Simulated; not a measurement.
# Li2Sc2N4, PBE: a self-consistent calculation at fixed positions

Program: an electronic-structure code (development build), plane waves with its own PAW datasets. The cell is a known structure type with other elements put in, at an estimated volume. It was generated, and needn't be a real material.

## Input

Lengths are in Å, energies in eV and positions fractional. Keys for the starting density, mixing and convergence are left out.

```yaml
crystal:
  lattice:
    - [0.0, 4.257154, 0.0]
    - [4.257154, 0.0, 0.0]
    - [2.128577, 2.128577, -5.35385]
  atoms:
    - { symbol: Li, position: [0.625, 0.375, 0.25] }
    - { symbol: Li, position: [0.375, 0.625, 0.75] }
    - { symbol: Sc, position: [0.875, 0.125, 0.75] }
    - { symbol: Sc, position: [0.125, 0.875, 0.25] }
    - { symbol: "N", position: [0.33425, 0.08425, 0.8315] }
    - { symbol: "N", position: [0.08425, 0.33425, 0.3315] }
    - { symbol: "N", position: [0.66575, 0.91575, 0.1685] }
    - { symbol: "N", position: [0.91575, 0.66575, 0.6685] }
kpoints:
  mp_grid: { grid: [5, 5, 4], shift: [0.5, 0.5, 0.0] }
magnetization:
  spin_polarized: false
scf:
  occupations: { method: methfessel_paxton, width: 0.0235 }
  lower_state_search: "off"
hamiltonian:
  pseudopotentials: { kind: paw }
  xc: pbe
total_charge: 1
basis:
  ecutwfc: 420
```

## Result

- Free energy: -6226.2079 eV per cell, -778.2760 eV per atom (its zero depends on the PAW datasets)
- Energy extrapolated to zero smearing: -6226.2077 eV per cell
- Valence electrons: 47
- k-points at the start of the run: 33
- Spin: not polarised

Electrons near each atom are the smooth valence density's integral over a sphere (radii in Å: Li 1.40, Sc 1.40, N 1.02). The spheres may overlap, only waves up to 11 Å⁻¹ are summed, and the values aren't ionic charges.

| Atom | Electrons |
|---|---|
| Li 1 | 2.97 |
| Li 2 | 2.97 |
| Sc 3 | 9.88 |
| Sc 4 | 9.88 |
| N 5 | 4.56 |
| N 6 | 4.56 |
| N 7 | 4.56 |
| N 8 | 4.56 |

Long-wave Fourier components of the smooth valence density, as its integral over the cell times exp(-iG·r), in electrons:

| h k l | d, Å | Re | Im |
|---|---|---|---|
| 0 1 0 | 3.956 | 10.7 | 0.00 |
| 0 1 1 | 3.956 | 10.7 | 0.00 |
| 1 0 0 | 3.956 | 10.7 | 0.00 |
| 1 0 1 | 3.956 | -10.7 | 0.00 |
| 0 1 2 | 2.735 | 0.42 | 0.00 |
| 0 1 -1 | 2.735 | 0.42 | 0.00 |
| 1 0 2 | 2.735 | 0.42 | 0.00 |
| 1 0 -1 | 2.735 | -0.42 | 0.00 |
| 0 0 2 | 2.677 | -21.3 | 0.00 |
| 1 1 0 | 2.624 | 4.38 | 0.00 |
| 1 1 2 | 2.624 | -4.38 | 0.00 |
| 1 -1 1 | 2.624 | -4.37 | 0.00 |
| 1 -1 -1 | 2.624 | 4.37 | 0.00 |
| 0 2 1 | 2.129 | 20.8 | 0.00 |

This state isn't known to be the ground state.
